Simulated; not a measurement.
# Sr4N8Si4, r2SCAN: a self-consistent calculation at fixed positions

Program: an electronic-structure code (development build), plane waves with its own PAW datasets. The cell is strained, with displaced atoms. It was generated, and needn't be a real material.

## Input

Lengths are in Å, energies in eV and positions fractional. Keys for the starting density, mixing and convergence are left out.

```yaml
crystal:
  lattice:
    - [5.862452, 0.077489, -0.082741]
    - [0.094846, 7.563874, 0.165576]
    - [-2.222541, 0.085689, 5.279236]
  atoms:
    - { symbol: Sr, position: [0.33656, 0.586014, 0.166805] }
    - { symbol: Sr, position: [0.657593, 0.066559, 0.367053] }
    - { symbol: Sr, position: [0.683157, 0.426101, 0.802168] }
    - { symbol: Sr, position: [0.346383, 0.941704, 0.68791] }
    - { symbol: "N", position: [0.22668, 0.609153, 0.617387] }
    - { symbol: "N", position: [0.842662, 0.11608, 0.932449] }
    - { symbol: "N", position: [0.788078, 0.422774, 0.425416] }
    - { symbol: "N", position: [0.174887, 0.931889, 0.122241] }
    - { symbol: Si, position: [0.092001, 0.171009, 0.022467] }
    - { symbol: Si, position: [0.864171, 0.629056, 0.442611] }
    - { symbol: Si, position: [0.897416, 0.862819, 0.936251] }
    - { symbol: Si, position: [0.059046, 0.345287, 0.558093] }
    - { symbol: "N", position: [0.22731, 0.205187, 0.394265] }
    - { symbol: "N", position: [0.776425, 0.700388, 0.142561] }
    - { symbol: "N", position: [0.737445, 0.778048, 0.615517] }
    - { symbol: "N", position: [0.216904, 0.251815, 0.887838] }
kpoints:
  mp_grid: { grid: [4, 3, 4], shift: [0.5, 0.0, 0.0] }
magnetization:
  spin_polarized: false
scf:
  occupations: { method: fermi_dirac }
  lower_state_search: "off"
hamiltonian:
  pseudopotentials: { kind: paw }
  xc: r2scan
basis:
  ecutwfc: 500
```

## Result

- Free energy: -19865.2194 eV per cell, -1241.5762 eV per atom (its zero depends on the PAW datasets)
- Energy extrapolated to zero smearing: -19865.2194 eV per cell
- Valence electrons: 96
- k-points at the start of the run: 24
- Spin: not polarised

Electrons near each atom are the smooth valence density's integral over a sphere (radii in Å: Sr 1.40, N 1.02, Si 1.40). The spheres may overlap, only waves up to 11 Å⁻¹ are summed, and the values aren't ionic charges.

| Atom | Electrons |
|---|---|
| Sr 1 | 8.04 |
| Sr 2 | 8.05 |
| Sr 3 | 8.13 |
| Sr 4 | 8.09 |
| N 5 | 4.78 |
| N 6 | 5.38 |
| N 7 | 5.45 |
| N 8 | 5.13 |
| Si 9 | 7.59 |
| Si 10 | 5.78 |
| Si 11 | 4.83 |
| Si 12 | 5.17 |
| N 13 | 4.87 |
| N 14 | 5.03 |
| N 15 | 5.01 |
| N 16 | 5.39 |

Long-wave Fourier components of the smooth valence density, as the integral over the cell of the density times exp(-iG·r), in electrons:

| h k l | d, Å | Re | Im |
|---|---|---|---|
| 0 1 0 | 7.556 | 1.06 | -0.96 |
| 1 0 0 | 5.368 | 1.32 | 1.15 |
| 0 0 1 | 5.244 | -2.24 | 1.94 |
| 1 0 -1 | 4.849 | 5.01 | -3.00 |
| 1 1 0 | 4.463 | -1.29 | -7.32 |
| 0 1 1 | 4.400 | 5.29 | -1.05 |
| 1 -1 0 | 4.294 | 2.35 | -0.58 |
| 0 1 -1 | 4.221 | 0.78 | -0.55 |
| 1 -1 -1 | 4.088 | 7.88 | 3.70 |
| 1 1 -1 | 4.074 | 5.00 | -0.71 |
| 0 2 0 | 3.778 | 4.01 | -5.58 |
| 1 0 1 | 3.168 | 3.76 | -3.64 |
| 1 2 0 | 3.151 | -10.2 | 0.33 |
| 0 2 1 | 3.132 | -12.6 | -2.66 |

This state isn't known to be the ground state.
